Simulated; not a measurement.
# N5La3V2, a composed functional: a self-consistent calculation at fixed positions

Program: an electronic-structure code (development build), plane waves with its own PAW datasets. The cell is a crystal's, with a point defect. It was generated, and needn't be a real material.

## Input

Lengths are in Å, energies in eV and positions fractional. Keys for the starting density, mixing and convergence are left out.

```yaml
crystal:
  lattice:
    - [0.014707, 3.751764, 0.004634]
    - [3.798443, 0.014707, -0.007212]
    - [1.925243, 1.871241, -9.803157]
  atoms:
    - { symbol: "N", position: [0.904424, 0.361259, 0.168486] }
    - { symbol: "N", position: [0.049782, 0.595813, 0.833156] }
    - { symbol: "N", position: [0.584876, 0.105481, 0.823294] }
    - { symbol: La, position: [0.030698, 0.010173, 0.007108] }
    - { symbol: V, position: [0.383098, 0.400678, 0.206256] }
    - { symbol: V, position: [0.627052, 0.615195, 0.794095] }
    - { symbol: "N", position: [0.328879, 0.281211, 0.3771] }
    - { symbol: "N", position: [0.715843, 0.685909, 0.616657] }
    - { symbol: La, position: [0.849866, 0.826272, 0.35738] }
    - { symbol: La, position: [0.193928, 0.218667, 0.64311] }
kpoints:
  mp_grid: { grid: [5, 5, 2], shift: [0.0, 0.0, 0.5] }
magnetization:
  spin_polarized: false
scf:
  occupations: { method: fermi_dirac, width: 0.1465 }
  lower_state_search: "off"
hamiltonian:
  pseudopotentials: { kind: paw }
  xc:
    exchange: { pbe: { weight: 1.0, kappa: 0.969, mu: 0.2619 } }
    correlation: lyp
basis:
  ecutwfc: 420
```

## Result

- Free energy: -26676.4869 eV per cell, -2667.6487 eV per atom (its zero depends on the PAW datasets)
- Energy extrapolated to zero smearing: -26676.3211 eV per cell
- Valence electrons: 84
- k-points at the start of the run: 25
- Spin: not polarised

Electrons near each atom are the smooth valence density's integral over a sphere (radii in Å: N 1.02, La 1.40, V 1.40). The spheres may overlap, only waves up to 11 Å⁻¹ are summed, and the values aren't ionic charges.

| Atom | Electrons |
|---|---|
| N 1 | 5.08 |
| N 2 | 5.13 |
| N 3 | 5.05 |
| La 4 | 8.45 |
| V 5 | 13.54 |
| V 6 | 14.23 |
| N 7 | 5.08 |
| N 8 | 5.04 |
| La 9 | 8.40 |
| La 10 | 8.40 |

Long-wave Fourier components of the smooth valence density, as its integral over the cell times exp(-iG·r), in electrons:

| h k l | d, Å | Re | Im |
|---|---|---|---|
| 0 0 1 | 9.802 | 4.20 | 3.74 |
| 0 0 2 | 4.901 | -21.1 | 2.94 |
| 0 1 1 | 3.732 | -11.4 | -0.40 |
| 0 1 0 | 3.726 | -10.6 | -3.64 |
| 1 0 0 | 3.687 | -2.19 | 2.06 |
| 1 0 1 | 3.683 | -6.59 | -2.18 |
| 0 1 2 | 3.289 | 6.91 | 4.91 |
| 0 1 -1 | 3.278 | 10.1 | -2.07 |
| 0 0 3 | 3.267 | -6.44 | -0.78 |
| 1 0 -1 | 3.257 | 11.3 | 2.92 |
| 1 0 2 | 3.250 | 6.71 | -4.52 |
| 0 1 3 | 2.733 | 19.6 | -1.14 |
| 0 1 -2 | 2.723 | 21.1 | -1.73 |
| 1 0 -2 | 2.714 | 15.2 | 0.09 |

This state isn't known to be the ground state.
